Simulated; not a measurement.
# K2Nb2Se8Ag4, r2SCAN: a self-consistent calculation at fixed positions

Program: an electronic-structure code (development build), plane waves with its own PAW datasets. The cell is strained, with displaced atoms. It was generated, and needn't be a real material.

## Input

Lengths are in Å, energies in eV and positions fractional. Keys for the starting density, mixing and convergence are left out.

```yaml
crystal:
  lattice:
    - [-7.704292, 0.005903, -0.000898]
    - [0.000661, 0.010016, 5.692818]
    - [-0.006923, 9.497302, 2.863142]
  atoms:
    - { symbol: K, position: [0.751974, 0.467617, 0.363316] }
    - { symbol: K, position: [0.250583, 0.821444, 0.640021] }
    - { symbol: Nb, position: [0.752845, 0.00188, 0.774614] }
    - { symbol: Nb, position: [0.25029, 0.772251, 0.223661] }
    - { symbol: Se, position: [0.752195, 0.655646, 0.994618] }
    - { symbol: Se, position: [0.254539, 0.636198, 0.006156] }
    - { symbol: Ag, position: [0.743484, 0.478791, 0.782362] }
    - { symbol: Ag, position: [0.253128, 0.252619, 0.215822] }
    - { symbol: Se, position: [0.003974, 0.252685, 0.777908] }
    - { symbol: Se, position: [0.992425, 0.021921, 0.215035] }
    - { symbol: Se, position: [0.499689, 0.242749, 0.780584] }
    - { symbol: Se, position: [0.508889, 0.029568, 0.218153] }
    - { symbol: Ag, position: [0.005204, 0.916821, 0.005646] }
    - { symbol: Ag, position: [0.494044, 0.915445, 0.995534] }
    - { symbol: Se, position: [0.748499, 0.848263, 0.573507] }
    - { symbol: Se, position: [0.243544, 0.442126, 0.417069] }
kpoints:
  mp_grid: { grid: [3, 4, 2], shift: [0.5, 0.0, 0.0] }
magnetization:
  spin_polarized: false
scf:
  occupations: { method: fermi_dirac }
  lower_state_search: "off"
hamiltonian:
  pseudopotentials: { kind: paw }
  xc: r2scan
basis:
  ecutwfc: 500
```

## Result

- Free energy: -86462.6280 eV per cell, -5403.9143 eV per atom (its zero depends on the PAW datasets)
- Energy extrapolated to zero smearing: -86462.6279 eV per cell
- Valence electrons: 248
- k-points at the start of the run: 14
- Spin: not polarised

Electrons near each atom are the smooth valence density's integral over a sphere (radii in Å: K 1.40, Nb 1.40, Se 1.40, Ag 1.40). The spheres may overlap, only waves up to 11 Å⁻¹ are summed, and the values aren't ionic charges.

| Atom | Electrons |
|---|---|
| K 1 | 7.80 |
| K 2 | 7.80 |
| Nb 3 | 11.61 |
| Nb 4 | 11.69 |
| Se 5 | 15.27 |
| Se 6 | 15.29 |
| Ag 7 | 18.51 |
| Ag 8 | 18.49 |
| Se 9 | 15.28 |
| Se 10 | 15.36 |
| Se 11 | 15.40 |
| Se 12 | 15.29 |
| Ag 13 | 18.49 |
| Ag 14 | 18.49 |
| Se 15 | 15.17 |
| Se 16 | 15.27 |

Long-wave Fourier components of the smooth valence density, as its integral over the cell times exp(-iG·r), in electrons:

| h k l | d, Å | Re | Im |
|---|---|---|---|
| 0 0 1 | 9.492 | 52.5 | -0.69 |
| 1 0 0 | 7.704 | -0.57 | -0.08 |
| 1 0 1 | 5.986 | -56.5 | -3.34 |
| 1 0 -1 | 5.977 | 54.9 | -0.26 |
| 0 1 1 | 5.458 | 28.4 | 5.44 |
| 0 1 0 | 5.448 | 26.0 | 9.08 |
| 0 0 2 | 4.746 | -25.8 | -1.27 |
| 1 1 1 | 4.454 | 16.6 | -5.24 |
| 1 -1 -1 | 4.453 | -11.8 | -4.71 |
| 1 -1 0 | 4.449 | 12.7 | 5.05 |
| 1 1 0 | 4.447 | -13.4 | 5.86 |
| 0 1 2 | 4.240 | 14.3 | 35.1 |
| 0 1 -1 | 4.225 | 15.3 | 35.0 |
| 1 0 2 | 4.044 | -9.13 | -2.71 |

This state isn't known to be the ground state.
